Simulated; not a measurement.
# Li4Zn2Sn2Se7, r2SCAN: a self-consistent calculation at fixed positions

Program: an electronic-structure code (development build), plane waves with its own PAW datasets. The cell is a crystal's, with a point defect. It was generated, and needn't be a real material.

## Input

Lengths are in Å, energies in eV and positions fractional. Keys for the starting density, mixing and convergence are left out.

```yaml
crystal:
  lattice:
    - [6.643696, 0.017404, -0.030194]
    - [0.018303, 6.990522, 0.044614]
    - [-0.04481, 0.052801, 8.281301]
  atoms:
    - { symbol: Li, position: [0.370975, 0.159949, 0.353397] }
    - { symbol: Li, position: [0.875247, 0.848075, 0.842598] }
    - { symbol: Li, position: [0.404483, 0.667211, 0.109434] }
    - { symbol: Li, position: [0.85986, 0.327794, 0.595894] }
    - { symbol: Zn, position: [0.375448, 0.672581, 0.628241] }
    - { symbol: Zn, position: [0.871584, 0.353257, 0.102703] }
    - { symbol: Sn, position: [0.846557, 0.848509, 0.351898] }
    - { symbol: Sn, position: [0.360383, 0.153333, 0.874049] }
    - { symbol: Se, position: [0.98032, 0.179543, 0.862389] }
    - { symbol: Se, position: [0.499656, 0.353791, 0.581665] }
    - { symbol: Se, position: [0.02123, 0.650395, 0.100185] }
    - { symbol: Se, position: [0.473875, 0.849275, 0.853018] }
    - { symbol: Se, position: [0.996838, 0.175092, 0.336245] }
    - { symbol: Se, position: [0.993097, 0.664824, 0.615476] }
    - { symbol: Se, position: [0.469271, 0.327087, 0.117895] }
kpoints:
  mp_grid: { grid: [3, 3, 2], shift: [0.5, 0.0, 0.0] }
magnetization:
  spin_polarized: false
scf:
  occupations: { method: fermi_dirac }
  lower_state_search: "off"
hamiltonian:
  pseudopotentials: { kind: paw }
  xc: r2scan
basis:
  ecutwfc: 500
```

## Result

- Free energy: -57907.2669 eV per cell, -3860.4845 eV per atom (its zero depends on the PAW datasets)
- Energy extrapolated to zero smearing: -57907.2642 eV per cell
- Valence electrons: 176
- k-points at the start of the run: 10
- Spin: not polarised

Electrons near each atom are the smooth valence density's integral over a sphere (radii in Å: Li 1.40, Zn 1.40, Sn 1.40, Se 1.40). The spheres may overlap, only waves up to 11 Å⁻¹ are summed, and the values aren't ionic charges.

| Atom | Electrons |
|---|---|
| Li 1 | 2.79 |
| Li 2 | 2.80 |
| Li 3 | 2.69 |
| Li 4 | 2.86 |
| Zn 5 | 11.19 |
| Zn 6 | 11.33 |
| Sn 7 | 12.15 |
| Sn 8 | 12.36 |
| Se 9 | 15.15 |
| Se 10 | 15.04 |
| Se 11 | 15.11 |
| Se 12 | 15.33 |
| Se 13 | 15.19 |
| Se 14 | 15.07 |
| Se 15 | 15.15 |

Long-wave Fourier components of the smooth valence density, as its integral over the cell times exp(-iG·r), in electrons:

| h k l | d, Å | Re | Im |
|---|---|---|---|
| 0 0 1 | 8.280 | 12.2 | 9.04 |
| 0 1 0 | 6.990 | -7.79 | -13.9 |
| 1 0 0 | 6.643 | 13.9 | -2.99 |
| 0 1 1 | 5.375 | -6.93 | -7.80 |
| 0 1 -1 | 5.308 | 18.6 | -19.3 |
| 1 0 -1 | 5.207 | -18.7 | 18.5 |
| 1 0 1 | 5.157 | 13.6 | -29.3 |
| 1 1 0 | 4.828 | 2.96 | 9.56 |
| 1 -1 0 | 4.803 | 2.80 | -7.80 |
| 1 -1 -1 | 4.184 | -11.3 | 11.5 |
| 1 1 1 | 4.174 | -0.91 | -17.9 |
| 1 1 -1 | 4.168 | -27.2 | -13.6 |
| 0 0 2 | 4.140 | 0.80 | -11.8 |
| 1 -1 1 | 4.126 | -22.2 | -11.9 |

This state isn't known to be the ground state.
